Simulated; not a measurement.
# Ru3UB2, a composed functional: a self-consistent calculation at fixed positions

Program: an electronic-structure code (development build), plane waves with its own PAW datasets. The cell is a known structure type with other elements put in, at an estimated volume. It was generated, and needn't be a real material.

## Input

Lengths are in Å, energies in eV and positions fractional. Keys for the starting density, mixing and convergence are left out.

```yaml
crystal:
  lattice:
    - [2.660118, 4.607459, 0.0]
    - [-2.660118, 4.607459, 0.0]
    - [0.0, 0.0, 3.152108]
  atoms:
    - { symbol: Ru, position: [0.5, 0.5, 0.5] }
    - { symbol: Ru, position: [0.5, 0.0, 0.5] }
    - { symbol: Ru, position: [0.0, 0.5, 0.5] }
    - { symbol: U, position: [0.0, 0.0, 0.0] }
    - { symbol: B, position: [0.3333, 0.3334, 0.0] }
    - { symbol: B, position: [0.6666, 0.6667, 0.0] }
kpoints:
  mp_grid: { grid: [4, 4, 6], shift: [0.0, 0.0, 0.5] }
magnetization:
  spin_polarized: false
scf:
  occupations: { method: fermi_dirac }
  lower_state_search: "off"
hamiltonian:
  pseudopotentials: { kind: paw }
  xc: { exchange: { rpw86: 0.72, pbe: 0.28 }, correlation: pbe }
basis:
  ecutwfc: 420
```

## Result

- Free energy: -32208.6074 eV per cell, -5368.1012 eV per atom (its zero depends on the PAW datasets)
- Energy extrapolated to zero smearing: -32208.5111 eV per cell
- Valence electrons: 68
- k-points at the start of the run: 21
- Spin: not polarised

Electrons near each atom are the smooth valence density's integral over a sphere (radii in Å: Ru 1.40, U 1.40, B 1.15). The spheres may overlap, only waves up to 11 Å⁻¹ are summed, and the values aren't ionic charges.

| Atom | Electrons |
|---|---|
| Ru 1 | 15.64 |
| Ru 2 | 15.64 |
| Ru 3 | 15.64 |
| U 4 | 10.95 |
| B 5 | 3.18 |
| B 6 | 3.18 |

Long-wave Fourier components of the smooth valence density, as the integral over the cell of the density times exp(-iG·r), in electrons:

| h k l | d, Å | Re | Im |
|---|---|---|---|
| 0 1 0 | 4.607 | -5.78 | 0.00 |
| 1 0 0 | 4.607 | -5.78 | 0.00 |
| 1 1 0 | 4.607 | -5.78 | 0.00 |
| 0 0 1 | 3.152 | -21.5 | 0.00 |
| 1 -1 0 | 2.660 | -2.11 | 0.00 |
| 1 2 0 | 2.660 | -2.11 | 0.00 |
| 2 1 0 | 2.660 | -2.11 | 0.00 |
| 0 1 1 | 2.602 | 11.3 | 0.00 |
| 0 1 -1 | 2.602 | 11.3 | 0.00 |
| 1 0 1 | 2.602 | 11.3 | 0.00 |
| 1 0 -1 | 2.602 | 11.3 | 0.00 |
| 1 1 1 | 2.602 | 11.3 | 0.00 |
| 1 1 -1 | 2.602 | 11.3 | 0.00 |
| 0 2 0 | 2.304 | 23.6 | 0.00 |

This state isn't known to be the ground state.
